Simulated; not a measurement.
# NiCu2, r2SCAN: a self-consistent calculation at fixed positions

Program: an electronic-structure code (development build), plane waves with its own PAW datasets. The cell is a known structure type with other elements put in, at an estimated volume. It was generated, and needn't be a real material.

## Input

Lengths are in Å, energies in eV and positions fractional. Keys for the starting density, mixing and convergence are left out.

```yaml
crystal:
  lattice:
    - [0.01181239, -1.54032637, 2.49886729]
    - [0.84256284, -1.28950849, -2.49886729]
    - [4.27105855, 1.28950849, 2.49886729]
  atoms:
    - { symbol: Ni, position: [0.0, 0.0, 0.0] }
    - { symbol: Cu, position: [0.75, 0.25, 0.75] }
    - { symbol: Cu, position: [0.25, 0.75, 0.25] }
kpoints:
  mp_grid: { grid: [7, 7, 4], shift: [0.0, 0.0, 0.5] }
magnetization:
  spin_polarized: false
scf:
  occupations: { method: fermi_dirac }
  lower_state_search: "off"
hamiltonian:
  pseudopotentials: { kind: paw }
  xc: r2scan
basis:
  ecutwfc: 500
```

## Result

- Free energy: -19103.9782 eV per cell, -6367.9927 eV per atom (its zero depends on the PAW datasets)
- Energy extrapolated to zero smearing: -19103.9231 eV per cell
- Valence electrons: 56
- k-points at the start of the run: 56
- Spin: not polarised

Electrons near each atom are the smooth valence density's integral over a sphere (radii in Å: Ni 1.38, Cu 1.40). The spheres may overlap, only waves up to 11 Å⁻¹ are summed, and the values aren't ionic charges.

| Atom | Electrons |
|---|---|
| Ni 1 | 19.03 |
| Cu 2 | 19.17 |
| Cu 3 | 19.17 |

Long-wave Fourier components of the smooth valence density, as its integral over the cell times exp(-iG·r), in electrons:

| h k l | d, Å | Re | Im |
|---|---|---|---|
| 0 0 1 | 4.823 | 16.1 | 0.00 |
| 0 1 0 | 2.515 | 12.4 | 0.00 |
| 1 0 0 | 2.515 | 12.4 | 0.00 |
| 1 -1 1 | 2.499 | 12.3 | 0.00 |
| 0 0 2 | 2.412 | -13.9 | 0.00 |
| 1 0 1 | 2.409 | -13.9 | 0.00 |
| 0 1 -1 | 2.409 | -13.9 | 0.00 |
| 1 -1 0 | 2.392 | -13.8 | 0.00 |
| 1 0 -1 | 2.086 | 34.4 | 0.00 |
| 0 1 1 | 2.086 | 34.4 | 0.00 |
| 1 -1 2 | 2.078 | 34.3 | 0.00 |
| 0 1 -2 | 1.916 | 10.0 | 0.00 |
| 1 0 2 | 1.916 | 10.0 | 0.00 |
| 1 -1 -1 | 1.906 | 9.99 | 0.00 |

This state isn't known to be the ground state.
